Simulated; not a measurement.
# Sr4RhMgAl6, a composed functional +U: a self-consistent calculation at fixed positions

Program: an electronic-structure code (development build), plane waves with its own PAW datasets. The cell is a crystal's, with a point defect. It was generated, and needn't be a real material.

## Input

Lengths are in Å, energies in eV and positions fractional. Keys for the starting density, mixing and convergence are left out.

```yaml
crystal:
  lattice:
    - [6.293781, 0.102083, -0.015921]
    - [-3.058483, 5.509797, -0.006128]
    - [-0.025344, -0.025897, 10.251525]
  atoms:
    - { symbol: Sr, position: [0.31931, 0.661344, 0.061689] }
    - { symbol: Sr, position: [0.661549, 0.359572, 0.563685] }
    - { symbol: Sr, position: [0.317215, 0.647589, 0.455001] }
    - { symbol: Sr, position: [0.714089, 0.367241, 0.943034] }
    - { symbol: Rh, position: [0.925787, 0.922215, 0.996495] }
    - { symbol: Mg, position: [0.018411, 0.037634, 0.489711] }
    - { symbol: Al, position: [0.824635, 0.670635, 0.268343] }
    - { symbol: Al, position: [0.180281, 0.83069, 0.769816] }
    - { symbol: Al, position: [0.331598, 0.143164, 0.238964] }
    - { symbol: Al, position: [0.183831, 0.324522, 0.766707] }
    - { symbol: Al, position: [0.853972, 0.161415, 0.241985] }
    - { symbol: Al, position: [0.622847, 0.821757, 0.74183] }
kpoints:
  mp_grid: { grid: [3, 3, 2], shift: [0.0, 0.5, 0.0] }
magnetization:
  spin_polarized: false
scf:
  occupations: { method: fermi_dirac }
  lower_state_search: "off"
hamiltonian:
  pseudopotentials: { kind: paw }
  xc: { exchange: r2scan, correlation: pbesol }
  hubbard:
    projectors: all-electron-ortho-atomic
    sites: [{ species: Rh, l: d, u: 4.45, j: 0.75 }]
basis:
  ecutwfc: 500
```

## Result

- Free energy: -25852.1855 eV per cell, -2154.3488 eV per atom (its zero depends on the PAW datasets)
- Energy extrapolated to zero smearing: -25852.0945 eV per cell
- Valence electrons: 85
- k-points at the start of the run: 10
- Spin: not polarised

Electrons near each atom are the smooth valence density's integral over a sphere (radii in Å: Sr 1.40, Rh 1.40, Mg 1.40, Al 1.40). The spheres may overlap, only waves up to 11 Å⁻¹ are summed, and the values aren't ionic charges.

| Atom | Electrons |
|---|---|
| Sr 1 | 7.98 |
| Sr 2 | 7.99 |
| Sr 3 | 8.00 |
| Sr 4 | 7.99 |
| Rh 5 | 16.01 |
| Mg 6 | 8.79 |
| Al 7 | 1.73 |
| Al 8 | 1.74 |
| Al 9 | 1.70 |
| Al 10 | 1.73 |
| Al 11 | 1.72 |
| Al 12 | 1.74 |

Eigenvalues of the Hubbard occupation matrices (for one spin):

- Rh 5 4d: 0.79 0.81 0.92 0.94 0.95

Long-wave Fourier components of the smooth valence density, as its integral over the cell times exp(-iG·r), in electrons:

| h k l | d, Å | Re | Im |
|---|---|---|---|
| 0 0 1 | 10.251 | 7.12 | 0.50 |
| 0 1 0 | 5.559 | 5.53 | 6.29 |
| 1 0 0 | 5.552 | 11.5 | 5.17 |
| 1 -1 0 | 5.402 | 11.0 | 0.50 |
| 0 0 2 | 5.126 | 34.4 | 0.76 |
| 0 1 -1 | 4.897 | 0.19 | 10.0 |
| 1 0 -1 | 4.896 | 12.3 | 9.17 |
| 0 1 1 | 4.876 | 9.70 | 7.22 |
| 1 0 1 | 4.868 | 0.65 | 6.89 |
| 1 -1 -1 | 4.782 | -1.86 | -0.62 |
| 1 -1 1 | 4.775 | 9.36 | -1.55 |
| 1 0 -2 | 3.779 | 12.5 | 0.95 |
| 0 1 -2 | 3.777 | 6.89 | 3.65 |
| 0 1 2 | 3.759 | 7.31 | 6.73 |

This state isn't known to be the ground state.
